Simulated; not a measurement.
# CdCrF6, r2SCAN: a self-consistent calculation at fixed positions

Program: an electronic-structure code (development build), plane waves with its own PAW datasets. The cell is strained, with displaced atoms. It was generated, and needn't be a real material.

## Input

Lengths are in Å, energies in eV and positions fractional. Keys for the starting density, mixing and convergence are left out.

```yaml
crystal:
  lattice:
    - [2.590026, 4.544252, 0.164315]
    - [-2.56115, 4.527581, 0.073294]
    - [0.073456, -2.898726, 4.710096]
  atoms:
    - { symbol: Cd, position: [0.506741, 0.459321, 0.526961] }
    - { symbol: Cr, position: [0.996955, 0.037892, 0.98952] }
    - { symbol: F, position: [0.193231, 0.62209, 0.805527] }
    - { symbol: F, position: [0.969304, 0.18427, 0.785569] }
    - { symbol: F, position: [0.639641, 0.908057, 0.763171] }
    - { symbol: F, position: [0.769121, 0.417803, 0.251081] }
    - { symbol: F, position: [0.054703, 0.839984, 0.274633] }
    - { symbol: F, position: [0.363625, 0.056535, 0.219403] }
kpoints:
  mp_grid: { grid: [4, 4, 4], shift: [0.5, 0.0, 0.5] }
magnetization:
  spin_polarized: false
scf:
  occupations: { method: gaussian, width: 0.1884 }
  lower_state_search: "off"
hamiltonian:
  pseudopotentials: { kind: paw }
  xc: r2scan
basis:
  ecutwfc: 500
```

## Result

- Free energy: -16509.4373 eV per cell, -2063.6797 eV per atom (its zero depends on the PAW datasets)
- Energy extrapolated to zero smearing: -16509.3349 eV per cell
- Valence electrons: 76
- k-points at the start of the run: 32
- Spin: not polarised

Electrons near each atom are the smooth valence density's integral over a sphere (radii in Å: Cd 1.40, Cr 1.40, F 0.96). The spheres may overlap, only waves up to 11 Å⁻¹ are summed, and the values aren't ionic charges.

| Atom | Electrons |
|---|---|
| Cd 1 | 18.34 |
| Cr 2 | 15.45 |
| F 3 | 6.72 |
| F 4 | 6.89 |
| F 5 | 6.67 |
| F 6 | 6.68 |
| F 7 | 6.67 |
| F 8 | 6.72 |

Long-wave Fourier components of the smooth valence density, as its integral over the cell times exp(-iG·r), in electrons:

| h k l | d, Å | Re | Im |
|---|---|---|---|
| 0 0 1 | 4.782 | -0.70 | 2.95 |
| 1 0 0 | 4.352 | 1.73 | 0.41 |
| 0 1 0 | 4.260 | 2.18 | -4.31 |
| 1 1 -1 | 4.258 | 2.21 | -6.87 |
| 1 1 0 | 3.924 | 27.0 | -1.33 |
| 0 1 -1 | 3.800 | 25.6 | 2.68 |
| 1 0 -1 | 3.711 | 26.0 | -1.73 |
| 1 0 1 | 2.881 | 20.8 | -2.50 |
| 0 1 1 | 2.791 | 19.7 | -1.14 |
| 1 1 -2 | 2.744 | 21.1 | 1.53 |
| 2 1 -1 | 2.611 | 5.53 | 1.77 |
| 1 2 -1 | 2.600 | -1.07 | 2.83 |
| 1 -1 0 | 2.574 | 11.9 | -3.10 |
| 1 1 1 | 2.483 | -9.95 | -3.45 |

This state isn't known to be the ground state.
